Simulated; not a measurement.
# EuN, r2SCAN: a self-consistent calculation at fixed positions

Program: an electronic-structure code (development build), plane waves with its own PAW datasets. The cell matches entry 9008631 of the Crystallography Open Database, at 1.009 times its volume per atom.

## Input

Lengths are in Å, energies in eV and positions fractional. Keys for the starting density, mixing and convergence are left out.

```yaml
crystal:
  lattice:
    - [0.0, 2.514492, 2.514492]
    - [2.514492, 0.0, 2.514492]
    - [2.514492, 2.514492, 0.0]
  atoms:
    - { symbol: Eu, position: [0.0, 0.0, 0.0] }
    - { symbol: "N", position: [0.5, 0.5, 0.5] }
kpoints:
  mp_grid: { grid: [6, 6, 6], shift: [0.0, 0.0, 0.0] }
magnetization:
  spin_polarized: false
scf:
  occupations: { method: fermi_dirac }
  lower_state_search: standard
hamiltonian:
  pseudopotentials: { kind: paw }
  xc: r2scan
basis:
  ecutwfc: 500
```

## Result

- Free energy: -9160.8869 eV per cell, -4580.4434 eV per atom (its zero depends on the PAW datasets)
- Energy extrapolated to zero smearing: -9160.8810 eV per cell
- Valence electrons: 22
- k-points at the start of the run: 16
- Spin: not polarised

Electrons near each atom are the smooth valence density's integral over a sphere (radii in Å: Eu 1.40, N 1.02). The spheres may overlap, only waves up to 11 Å⁻¹ are summed, and the values aren't ionic charges.

| Atom | Electrons |
|---|---|
| Eu 1 | 14.77 |
| N 2 | 4.81 |

Long-wave Fourier components of the smooth valence density, as its integral over the cell times exp(-iG·r), in electrons:

| h k l | d, Å | Re | Im |
|---|---|---|---|
| 0 0 1 | 2.904 | 5.87 | 0.00 |
| 0 1 0 | 2.904 | 5.87 | 0.00 |
| 1 0 0 | 2.904 | 5.87 | 0.00 |
| 1 1 1 | 2.904 | 5.87 | 0.00 |
| 0 1 1 | 2.514 | 11.0 | 0.00 |
| 1 0 1 | 2.514 | 11.0 | 0.00 |
| 1 1 0 | 2.514 | 11.0 | 0.00 |
| 0 1 -1 | 1.778 | 6.23 | 0.00 |
| 1 0 -1 | 1.778 | 6.23 | 0.00 |
| 1 1 2 | 1.778 | 6.23 | 0.00 |
| 1 2 1 | 1.778 | 6.23 | 0.00 |
| 1 -1 0 | 1.778 | 6.23 | 0.00 |
| 2 1 1 | 1.778 | 6.23 | 0.00 |
| 0 1 2 | 1.516 | 2.26 | 0.00 |

This state isn't known to be the ground state.
